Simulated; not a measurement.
# CoO3La, PBE +U: a self-consistent calculation at fixed positions

Program: an electronic-structure code (development build), plane waves with its own PAW datasets. The cell is a known structure type with other elements put in, at an estimated volume. It was generated, and needn't be a real material.

## Input

Lengths are in Å, energies in eV and positions fractional. Keys for the starting density, mixing and convergence are left out.

```yaml
crystal:
  lattice:
    - [3.88771712, 0.0, 0.0]
    - [0.0, 3.88771712, 0.0]
    - [0.0, 0.0, 3.88771712]
  atoms:
    - { symbol: Co, position: [0.0, 0.0, 0.0], spin: 4.0 }
    - { symbol: O, position: [0.5, 0.0, 0.0] }
    - { symbol: O, position: [0.0, 0.5, 0.0] }
    - { symbol: O, position: [0.0, 0.0, 0.5] }
    - { symbol: La, position: [0.5, 0.5, 0.5] }
kpoints:
  mp_grid: { grid: [5, 5, 5], shift: [0.0, 0.0, 0.0] }
magnetization:
  spin_polarized: true
scf:
  occupations: { method: gaussian, width: 0.0111 }
hamiltonian:
  pseudopotentials: { kind: paw }
  xc: pbe
  hubbard:
    projectors: all-electron-ortho-atomic
    sites: [{ species: Co, l: d, u_eff: 2.97 }]
basis:
  ecutwfc: 420
```

## Result

- Free energy: -13080.4220 eV per cell, -2616.0844 eV per atom (its zero depends on the PAW datasets)
- Energy extrapolated to zero smearing: -13080.4219 eV per cell
- Valence electrons: 46
- k-points at the start of the run: 63 (the crystal's symmetry wasn't imposed)
- Spin: collinear
- Total spin moment of the cell: about 2.0 μB

Electrons near each atom are the smooth valence density's integral over a sphere (radii in Å: Co 1.39, O 0.95, La 1.40). The spheres may overlap, only waves up to 11 Å⁻¹ are summed, and the values aren't ionic charges. The spin moments are the program's own, from other spheres that don't overlap.

| Atom | Electrons | Spin moment, μB |
|---|---|---|
| Co 1 | 17.53 | 1.90 |
| O 2 | 5.68 | -0.02 |
| O 3 | 5.68 | -0.02 |
| O 4 | 5.68 | -0.02 |
| La 5 | 8.08 | 0.00 |

Eigenvalues of the Hubbard occupation matrices (spin up; spin down):

- Co 1 3d: 0.81 0.81 0.99 0.99 1.00; 0.12 0.24 0.24 0.99 0.99

Long-wave Fourier components of the smooth valence density, as its integral over the cell times exp(-iG·r), in electrons:

| h k l | d, Å | Re | Im |
|---|---|---|---|
| 0 0 1 | 3.888 | 13.2 | 0.00 |
| 0 1 0 | 3.888 | 13.2 | 0.00 |
| 1 0 0 | 3.888 | 13.2 | 0.00 |
| 0 1 1 | 2.749 | 11.0 | 0.00 |
| 0 1 -1 | 2.749 | 11.0 | 0.00 |
| 1 0 1 | 2.749 | 11.0 | 0.00 |
| 1 0 -1 | 2.749 | 11.0 | 0.00 |
| 1 1 0 | 2.749 | 11.0 | 0.00 |
| 1 -1 0 | 2.749 | 11.0 | 0.00 |
| 1 1 1 | 2.245 | -2.13 | 0.00 |
| 1 1 -1 | 2.245 | -2.18 | 0.00 |
| 1 -1 1 | 2.245 | -2.18 | 0.00 |
| 1 -1 -1 | 2.245 | -2.18 | 0.00 |
| 0 0 2 | 1.944 | 19.2 | 0.00 |

This state isn't known to be the ground state.
